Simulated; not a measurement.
# Ni2Y2In4, r2SCAN: a self-consistent calculation at fixed positions

Program: an electronic-structure code (development build), plane waves with its own PAW datasets. The cell is strained, with displaced atoms. It was generated, and needn't be a real material.

## Input

Lengths are in Å, energies in eV and positions fractional. Keys for the starting density, mixing and convergence are left out.

```yaml
crystal:
  lattice:
    - [4.337105, -0.000818, -0.007699]
    - [2.169539, -5.29929, -0.080823]
    - [0.013025, -0.107851, -7.320755]
  atoms:
    - { symbol: Ni, position: [0.811906, 0.449062, 0.719933] }
    - { symbol: Ni, position: [0.232464, 0.534751, 0.288359] }
    - { symbol: "Y", position: [0.999008, 0.893495, 0.717614] }
    - { symbol: "Y", position: [0.986872, 0.115937, 0.252643] }
    - { symbol: In, position: [0.355806, 0.312238, 0.973442] }
    - { symbol: In, position: [0.685302, 0.721612, 0.453015] }
    - { symbol: In, position: [0.627378, 0.750689, 0.073989] }
    - { symbol: In, position: [0.418723, 0.314739, 0.577582] }
kpoints:
  mp_grid: { grid: [5, 4, 3], shift: [0.5, 0.0, 0.0] }
magnetization:
  spin_polarized: false
scf:
  occupations: { method: fermi_dirac }
  lower_state_search: "off"
hamiltonian:
  pseudopotentials: { kind: paw }
  xc: r2scan
basis:
  ecutwfc: 500
```

## Result

- Free energy: -41859.6927 eV per cell, -5232.4616 eV per atom (its zero depends on the PAW datasets)
- Energy extrapolated to zero smearing: -41859.6375 eV per cell
- Valence electrons: 110
- k-points at the start of the run: 31
- Spin: not polarised

Electrons near each atom are the smooth valence density's integral over a sphere (radii in Å: Ni 1.38, Y 1.40, In 1.40). The spheres may overlap, only waves up to 11 Å⁻¹ are summed, and the values aren't ionic charges.

| Atom | Electrons |
|---|---|
| Ni 1 | 17.77 |
| Ni 2 | 17.73 |
| Y 3 | 8.86 |
| Y 4 | 8.82 |
| In 5 | 11.55 |
| In 6 | 11.81 |
| In 7 | 11.53 |
| In 8 | 11.79 |

Long-wave Fourier components of the smooth valence density, as its integral over the cell times exp(-iG·r), in electrons:

| h k l | d, Å | Re | Im |
|---|---|---|---|
| 0 0 1 | 7.318 | -8.92 | -1.22 |
| 0 1 0 | 5.297 | -29.0 | -0.47 |
| 0 1 1 | 4.352 | 18.4 | -3.72 |
| 0 1 -1 | 4.233 | -5.05 | -0.63 |
| 1 1 0 | 4.014 | -8.72 | 5.96 |
| 1 0 0 | 4.013 | -2.92 | 2.99 |
| 0 0 2 | 3.659 | -13.3 | -7.56 |
| 1 1 1 | 3.541 | 8.48 | -1.46 |
| 1 0 -1 | 3.531 | 15.5 | -7.25 |
| 1 0 1 | 3.507 | -22.4 | -1.05 |
| 1 1 -1 | 3.498 | -15.1 | -3.47 |
| 0 1 2 | 3.053 | 7.65 | -0.04 |
| 0 1 -2 | 2.970 | 13.9 | 4.20 |
| 1 2 0 | 2.739 | 17.7 | -11.0 |

This state isn't known to be the ground state.
